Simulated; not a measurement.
# Tm2Cl4, PBEsol +U: a self-consistent calculation at fixed positions

Program: an electronic-structure code (development build), plane waves with its own PAW datasets. The cell is a known structure type with other elements put in, at an estimated volume. It was generated, and needn't be a real material.

## Input

Lengths are in Å, energies in eV and positions fractional. Keys for the starting density, mixing and convergence are left out.

```yaml
crystal:
  lattice:
    - [3.27612636, 3.27612636, 0.0]
    - [-3.27612636, 3.27612636, 0.0]
    - [0.0, 0.0, 6.55225273]
  atoms:
    - { symbol: Tm, position: [0.0, 0.0, 0.0], spin: 1.0 }
    - { symbol: Tm, position: [0.5, 0.5, 0.5], spin: 1.0 }
    - { symbol: Cl, position: [0.5, 0.0, 0.25] }
    - { symbol: Cl, position: [0.0, 0.5, 0.75] }
    - { symbol: Cl, position: [0.5, 0.0, 0.75] }
    - { symbol: Cl, position: [0.0, 0.5, 0.25] }
kpoints:
  mp_grid: { grid: [4, 4, 3], shift: [0.0, 0.0, 0.0] }
magnetization:
  spin_polarized: true
scf:
  occupations: { method: fermi_dirac, width: 0.0969 }
hamiltonian:
  pseudopotentials: { kind: paw }
  xc: pbesol
  hubbard:
    projectors: all-electron-ortho-atomic
    sites: [{ species: Tm, l: f, u_eff: 5.3 }]
basis:
  ecutwfc: 420
```

## Result

- Free energy: -29847.1299 eV per cell, -4974.5217 eV per atom (its zero depends on the PAW datasets)
- Energy extrapolated to zero smearing: -29847.1299 eV per cell
- Valence electrons: 74
- k-points at the start of the run: 12
- Spin: collinear
- Total spin moment of the cell: about 2.0 μB

Electrons near each atom are the smooth valence density's integral over a sphere (radii in Å: Tm 1.40, Cl 1.28). The spheres may overlap, only waves up to 11 Å⁻¹ are summed, and the values aren't ionic charges. The spin moments are the program's own, from other spheres that don't overlap.

| Atom | Electrons | Spin moment, μB |
|---|---|---|
| Tm 1 | 20.93 | 1.00 |
| Tm 2 | 20.93 | 1.00 |
| Cl 3 | 6.27 | 0.00 |
| Cl 4 | 6.27 | 0.00 |
| Cl 5 | 6.27 | 0.00 |
| Cl 6 | 6.27 | 0.00 |

Long-wave Fourier components of the smooth valence density, as the integral over the cell of the density times exp(-iG·r), in electrons:

| h k l | d, Å | Re | Im |
|---|---|---|---|
| 0 1 1 | 3.783 | 35.6 | 0.00 |
| 0 1 -1 | 3.783 | 35.6 | 0.00 |
| 1 0 1 | 3.783 | 35.6 | 0.00 |
| 1 0 -1 | 3.783 | 35.6 | 0.00 |
| 0 0 2 | 3.276 | 17.4 | 0.00 |
| 1 1 0 | 3.276 | 17.4 | 0.00 |
| 1 -1 0 | 3.276 | 17.4 | 0.00 |
| 1 1 2 | 2.317 | 35.5 | 0.00 |
| 1 1 -2 | 2.317 | 35.5 | 0.00 |
| 1 -1 2 | 2.317 | 35.5 | 0.00 |
| 1 -1 -2 | 2.317 | 35.5 | 0.00 |
| 0 2 0 | 2.317 | 35.5 | 0.00 |
| 2 0 0 | 2.317 | 35.5 | 0.00 |
| 0 1 3 | 1.976 | 23.3 | 0.00 |

This state isn't known to be the ground state. An open f shell has many self-consistent states, and a run often ends in a higher one.
